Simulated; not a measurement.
# Cd4Sn6Li4, a composed functional: a self-consistent calculation at fixed positions

Program: an electronic-structure code (development build), plane waves with its own PAW datasets. The cell is a known structure type with other elements put in, at an estimated volume. It was generated, and needn't be a real material.

## Input

Lengths are in Å, energies in eV and positions fractional. Keys for the starting density, mixing and convergence are left out.

```yaml
crystal:
  lattice:
    - [6.434674, 0.0, 0.0]
    - [0.0, 6.741517, 0.0]
    - [-2.895062, 0.0, 5.935764]
  atoms:
    - { symbol: Cd, position: [0.33, 0.1243, 0.0676] }
    - { symbol: Cd, position: [0.67, 0.6243, 0.4324] }
    - { symbol: Cd, position: [0.67, 0.8757, 0.9324] }
    - { symbol: Cd, position: [0.33, 0.3757, 0.5676] }
    - { symbol: Sn, position: [0.3984, 0.3856, 0.2673] }
    - { symbol: Sn, position: [0.6016, 0.8856, 0.2327] }
    - { symbol: Sn, position: [0.6016, 0.6144, 0.7327] }
    - { symbol: Sn, position: [0.3984, 0.1144, 0.7673] }
    - { symbol: Li, position: [0.1809, 0.8502, 0.4224] }
    - { symbol: Li, position: [0.8191, 0.3502, 0.0776] }
    - { symbol: Li, position: [0.8191, 0.1498, 0.5776] }
    - { symbol: Li, position: [0.1809, 0.6498, 0.9224] }
    - { symbol: Sn, position: [0.0, 0.0, 0.0] }
    - { symbol: Sn, position: [0.0, 0.5, 0.5] }
kpoints:
  mp_grid: { grid: [3, 3, 3], shift: [0.0, 0.5, 0.5] }
magnetization:
  spin_polarized: false
scf:
  occupations: { method: fermi_dirac, width: 0.0115 }
  lower_state_search: "off"
hamiltonian:
  pseudopotentials: { kind: paw }
  xc:
    exchange: { pbe: { weight: 1.0, kappa: 1.132, mu: 0.2669 } }
    correlation: pbe
basis:
  ecutwfc: 420
```

## Result

- Free energy: -70399.2466 eV per cell, -5028.5176 eV per atom (its zero depends on the PAW datasets)
- Energy extrapolated to zero smearing: -70399.2435 eV per cell
- Valence electrons: 176
- k-points at the start of the run: 10
- Spin: not polarised

Electrons near each atom are the smooth valence density's integral over a sphere (radii in Å: Cd 1.40, Sn 1.40, Li 1.40). The spheres may overlap, only waves up to 11 Å⁻¹ are summed, and the values aren't ionic charges.

| Atom | Electrons |
|---|---|
| Cd 1 | 20.34 |
| Cd 2 | 20.34 |
| Cd 3 | 20.34 |
| Cd 4 | 20.34 |
| Sn 5 | 13.35 |
| Sn 6 | 13.35 |
| Sn 7 | 13.35 |
| Sn 8 | 13.35 |
| Li 9 | 2.70 |
| Li 10 | 2.70 |
| Li 11 | 2.70 |
| Li 12 | 2.70 |
| Sn 13 | 13.22 |
| Sn 14 | 13.22 |

Long-wave Fourier components of the smooth valence density, as its integral over the cell times exp(-iG·r), in electrons:

| h k l | d, Å | Re | Im |
|---|---|---|---|
| 1 0 0 | 5.783 | -44.1 | 0.00 |
| 0 1 1 | 4.455 | 62.5 | 0.00 |
| 0 1 -1 | 4.455 | 62.5 | 0.00 |
| 1 1 0 | 4.389 | -50.3 | 0.00 |
| 1 -1 0 | 4.389 | 50.3 | 0.00 |
| 1 1 -1 | 4.274 | -3.66 | 0.00 |
| 1 -1 -1 | 4.274 | -3.66 | 0.00 |
| 0 2 0 | 3.371 | 20.8 | 0.00 |
| 1 0 -2 | 3.291 | 56.2 | 0.00 |
| 1 1 1 | 3.074 | -5.02 | 0.00 |
| 1 -1 1 | 3.074 | -5.02 | 0.00 |
| 0 0 2 | 2.968 | 23.8 | 0.00 |
| 1 1 -2 | 2.957 | -14.2 | 0.00 |
| 1 -1 -2 | 2.957 | 14.2 | 0.00 |

This state isn't known to be the ground state.
